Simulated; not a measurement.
# Ge7O16, PBE +U: a self-consistent calculation at fixed positions

Program: an electronic-structure code (development build), plane waves with its own PAW datasets. The cell is a crystal's, with a point defect. It was generated, and needn't be a real material.

## Input

Lengths are in Å, energies in eV and positions fractional. Keys for the starting density, mixing and convergence are left out.

```yaml
crystal:
  lattice:
    - [4.42859249, 4.42859249, 0.0]
    - [-4.42859249, 4.42859249, 0.0]
    - [0.0, 0.0, 5.84574208]
  atoms:
    - { symbol: Ge, position: [0.0, 0.011534372, 0.49982304] }
    - { symbol: Ge, position: [0.5, 0.5, 0.0] }
    - { symbol: Ge, position: [0.5, 0.5, 0.5] }
    - { symbol: Ge, position: [0.5, 0.0, 0.25] }
    - { symbol: Ge, position: [0.5, 0.0, 0.75] }
    - { symbol: Ge, position: [0.0, 0.491181724, 0.25] }
    - { symbol: Ge, position: [0.0, 0.491181724, 0.75] }
    - { symbol: O, position: [0.304, 0.0, 0.0] }
    - { symbol: O, position: [0.304, 0.0, 0.5] }
    - { symbol: O, position: [0.804, 0.5, 0.0] }
    - { symbol: O, position: [0.804, 0.5, 0.5] }
    - { symbol: O, position: [0.696, 0.0, 0.0] }
    - { symbol: O, position: [0.696, 0.0, 0.5] }
    - { symbol: O, position: [0.196, 0.5, 0.0] }
    - { symbol: O, position: [0.196, 0.5, 0.5] }
    - { symbol: O, position: [0.5, 0.696, 0.25] }
    - { symbol: O, position: [0.5, 0.696, 0.75] }
    - { symbol: O, position: [0.0, 0.196, 0.25] }
    - { symbol: O, position: [0.0, 0.196, 0.75] }
    - { symbol: O, position: [0.5, 0.304, 0.25] }
    - { symbol: O, position: [0.5, 0.304, 0.75] }
    - { symbol: O, position: [0.0, 0.804, 0.25], spin: 1.0 }
    - { symbol: O, position: [0.0, 0.804, 0.75], spin: 1.0 }
kpoints:
  mp_grid: { grid: [3, 3, 3], shift: [0.0, 0.0, 0.5] }
magnetization:
  spin_polarized: true
scf:
  occupations: { method: fermi_dirac }
hamiltonian:
  pseudopotentials: { kind: paw }
  xc: pbe
  hubbard:
    projectors: all-electron-ortho-atomic
    sites: [{ species: O, l: p, u_eff: 6.6 }]
basis:
  ecutwfc: 420
total_charge: -2
```

## Result

- Free energy: -39074.1822 eV per cell, -1698.8775 eV per atom (its zero depends on the PAW datasets)
- Energy extrapolated to zero smearing: -39074.1821 eV per cell
- Valence electrons: 196
- k-points at the start of the run: 10
- Spin: collinear
- Total spin moment of the cell: about 0.0 μB

Electrons near each atom are the smooth valence density's integral over a sphere (radii in Å: Ge 1.40, O 0.95). The spheres may overlap, only waves up to 11 Å⁻¹ are summed, and the values aren't ionic charges. The spin moments are the program's own, from other spheres that don't overlap.

| Atom | Electrons | Spin moment, μB |
|---|---|---|
| Ge 1 | 14.25 | 0.00 |
| Ge 2 | 14.24 | 0.00 |
| Ge 3 | 14.26 | 0.00 |
| Ge 4 | 14.22 | 0.02 |
| Ge 5 | 14.25 | 0.02 |
| Ge 6 | 14.27 | 0.00 |
| Ge 7 | 14.26 | 0.00 |
| O 8 | 5.63 | -0.48 |
| O 9 | 5.91 | 0.01 |
| O 10 | 5.90 | 0.00 |
| O 11 | 5.91 | 0.00 |
| O 12 | 5.63 | -0.48 |
| O 13 | 5.91 | 0.01 |
| O 14 | 5.90 | 0.00 |
| O 15 | 5.91 | 0.00 |
| O 16 | 5.90 | 0.01 |
| O 17 | 5.91 | 0.01 |
| O 18 | 5.82 | -0.01 |
| O 19 | 5.83 | -0.01 |
| O 20 | 5.91 | 0.01 |
| O 21 | 5.91 | 0.01 |
| O 22 | 5.75 | -0.03 |
| O 23 | 5.51 | 0.80 |

Long-wave Fourier components of the smooth valence density, as its integral over the cell times exp(-iG·r), in electrons:

| h k l | d, Å | Re | Im |
|---|---|---|---|
| 0 1 0 | 6.263 | -12.2 | -2.47 |
| 1 0 0 | 6.263 | -11.9 | 0.00 |
| 0 0 1 | 5.846 | -12.1 | -0.34 |
| 1 1 0 | 4.429 | -11.1 | -2.29 |
| 1 -1 0 | 4.429 | -11.1 | 2.29 |
| 0 1 1 | 4.274 | -10.6 | 0.69 |
| 0 1 -1 | 4.274 | -11.3 | 0.92 |
| 1 0 1 | 4.274 | -10.9 | -0.36 |
| 1 0 -1 | 4.274 | -10.9 | 0.36 |
| 1 1 1 | 3.530 | -9.77 | 0.65 |
| 1 1 -1 | 3.530 | -10.3 | 0.85 |
| 1 -1 1 | 3.530 | -10.3 | -0.85 |
| 1 -1 -1 | 3.530 | -9.77 | -0.65 |
| 0 2 0 | 3.131 | 74.9 | 0.53 |

This state isn't known to be the ground state.
